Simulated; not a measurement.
# F6PtMn, r2SCAN: a self-consistent calculation at fixed positions

Program: an electronic-structure code (development build), plane waves with its own PAW datasets. The cell is disordered. It was generated, and needn't be a real material.

## Input

Lengths are in Å, energies in eV and positions fractional. Keys for the starting density, mixing and convergence are left out.

```yaml
crystal:
  lattice:
    - [4.802873, -0.809284, -0.180803]
    - [0.398129, 4.903657, 0.381948]
    - [0.503078, -0.338317, 4.569168]
  atoms:
    - { symbol: F, position: [0.730946, 0.640801, 0.564538] }
    - { symbol: F, position: [0.701587, 0.978045, 0.784916] }
    - { symbol: F, position: [0.948219, 0.406534, 0.221023] }
    - { symbol: F, position: [0.00766, 0.360746, 0.792608] }
    - { symbol: F, position: [0.513533, 0.05787, 0.157444] }
    - { symbol: F, position: [0.638039, 0.25342, 0.49648] }
    - { symbol: Pt, position: [0.204439, 0.911948, 0.61702] }
    - { symbol: Mn, position: [0.470869, 0.553175, 0.084361] }
kpoints:
  mp_grid: { grid: [4, 4, 4], shift: [0.0, 0.0, 0.0] }
magnetization:
  spin_polarized: false
scf:
  occupations: { method: fermi_dirac }
  lower_state_search: "off"
hamiltonian:
  pseudopotentials: { kind: paw }
  xc: r2scan
basis:
  ecutwfc: 500
```

## Result

- Free energy: -21277.2640 eV per cell, -2659.6580 eV per atom (its zero depends on the PAW datasets)
- Energy extrapolated to zero smearing: -21277.0204 eV per cell
- Valence electrons: 75
- k-points at the start of the run: 36
- Spin: not polarised

Electrons near each atom are the smooth valence density's integral over a sphere (radii in Å: F 0.96, Pt 1.40, Mn 1.40). The spheres may overlap, only waves up to 11 Å⁻¹ are summed, and the values aren't ionic charges.

| Atom | Electrons |
|---|---|
| F 1 | 6.53 |
| F 2 | 6.53 |
| F 3 | 6.51 |
| F 4 | 6.51 |
| F 5 | 6.56 |
| F 6 | 6.51 |
| Pt 7 | 16.25 |
| Mn 8 | 13.33 |

Long-wave Fourier components of the smooth valence density, as its integral over the cell times exp(-iG·r), in electrons:

| h k l | d, Å | Re | Im |
|---|---|---|---|
| 0 1 0 | 4.914 | -0.77 | 0.43 |
| 1 0 0 | 4.838 | -8.78 | 3.33 |
| 0 0 1 | 4.592 | -4.32 | 6.34 |
| 1 -1 0 | 3.613 | -8.90 | -3.00 |
| 1 0 1 | 3.481 | -6.72 | 9.80 |
| 0 1 1 | 3.389 | -16.1 | 10.0 |
| 0 1 -1 | 3.322 | -4.83 | -15.1 |
| 1 1 0 | 3.303 | 4.93 | -11.1 |
| 1 0 -1 | 3.199 | -9.61 | -11.6 |
| 1 -1 1 | 2.909 | 5.87 | 20.5 |
| 1 1 1 | 2.776 | -0.12 | 4.45 |
| 1 -1 -1 | 2.775 | 3.31 | 18.0 |
| 1 1 -1 | 2.595 | -4.32 | 4.04 |
| 0 2 0 | 2.457 | 14.3 | 4.98 |

This state isn't known to be the ground state.
